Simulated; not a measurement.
# BaVO3, BLYP: a self-consistent calculation at fixed positions

Program: an electronic-structure code (development build), plane waves with its own PAW datasets. The cell is a known structure type with other elements put in, at an estimated volume. It was generated, and needn't be a real material.

## Input

Lengths are in Å, energies in eV and positions fractional. Keys for the starting density, mixing and convergence are left out.

```yaml
crystal:
  lattice:
    - [3.96846171, 0.0, 0.0]
    - [0.0, 3.96846171, 0.0]
    - [0.0, 0.0, 3.96846171]
  atoms:
    - { symbol: Ba, position: [0.0, 0.0, 0.0] }
    - { symbol: V, position: [0.5, 0.5, 0.5] }
    - { symbol: O, position: [0.5, 0.5, 0.0] }
    - { symbol: O, position: [0.0, 0.5, 0.5] }
    - { symbol: O, position: [0.5, 0.0, 0.5] }
kpoints:
  mp_grid: { grid: [5, 5, 5], shift: [0.0, 0.0, 0.0] }
magnetization:
  spin_polarized: false
scf:
  occupations: { method: gaussian, width: 0.1448 }
  lower_state_search: "off"
hamiltonian:
  pseudopotentials: { kind: paw }
  xc: blyp
basis:
  ecutwfc: 420
```

## Result

- Free energy: -10601.5728 eV per cell, -2120.3146 eV per atom (its zero depends on the PAW datasets)
- Energy extrapolated to zero smearing: -10601.5568 eV per cell
- Valence electrons: 41
- k-points at the start of the run: 10
- Spin: not polarised

Electrons near each atom are the smooth valence density's integral over a sphere (radii in Å: Ba 1.40, V 1.40, O 0.95). The spheres may overlap, only waves up to 11 Å⁻¹ are summed, and the values aren't ionic charges.

| Atom | Electrons |
|---|---|
| Ba 1 | 7.47 |
| V 2 | 12.94 |
| O 3 | 5.70 |
| O 4 | 5.70 |
| O 5 | 5.70 |

Long-wave Fourier components of the smooth valence density, as its integral over the cell times exp(-iG·r), in electrons:

| h k l | d, Å | Re | Im |
|---|---|---|---|
| 0 0 1 | 3.969 | -9.57 | 0.00 |
| 0 1 0 | 3.969 | -9.57 | 0.00 |
| 1 0 0 | 3.969 | -9.57 | 0.00 |
| 0 1 1 | 2.806 | 6.50 | 0.00 |
| 0 1 -1 | 2.806 | 6.50 | 0.00 |
| 1 0 1 | 2.806 | 6.50 | 0.00 |
| 1 0 -1 | 2.806 | 6.50 | 0.00 |
| 1 1 0 | 2.806 | 6.50 | 0.00 |
| 1 -1 0 | 2.806 | 6.50 | 0.00 |
| 1 1 1 | 2.291 | 6.01 | 0.00 |
| 1 1 -1 | 2.291 | 6.01 | 0.00 |
| 1 -1 1 | 2.291 | 6.01 | 0.00 |
| 1 -1 -1 | 2.291 | 6.01 | 0.00 |
| 0 0 2 | 1.984 | 15.5 | 0.00 |

This state isn't known to be the ground state.
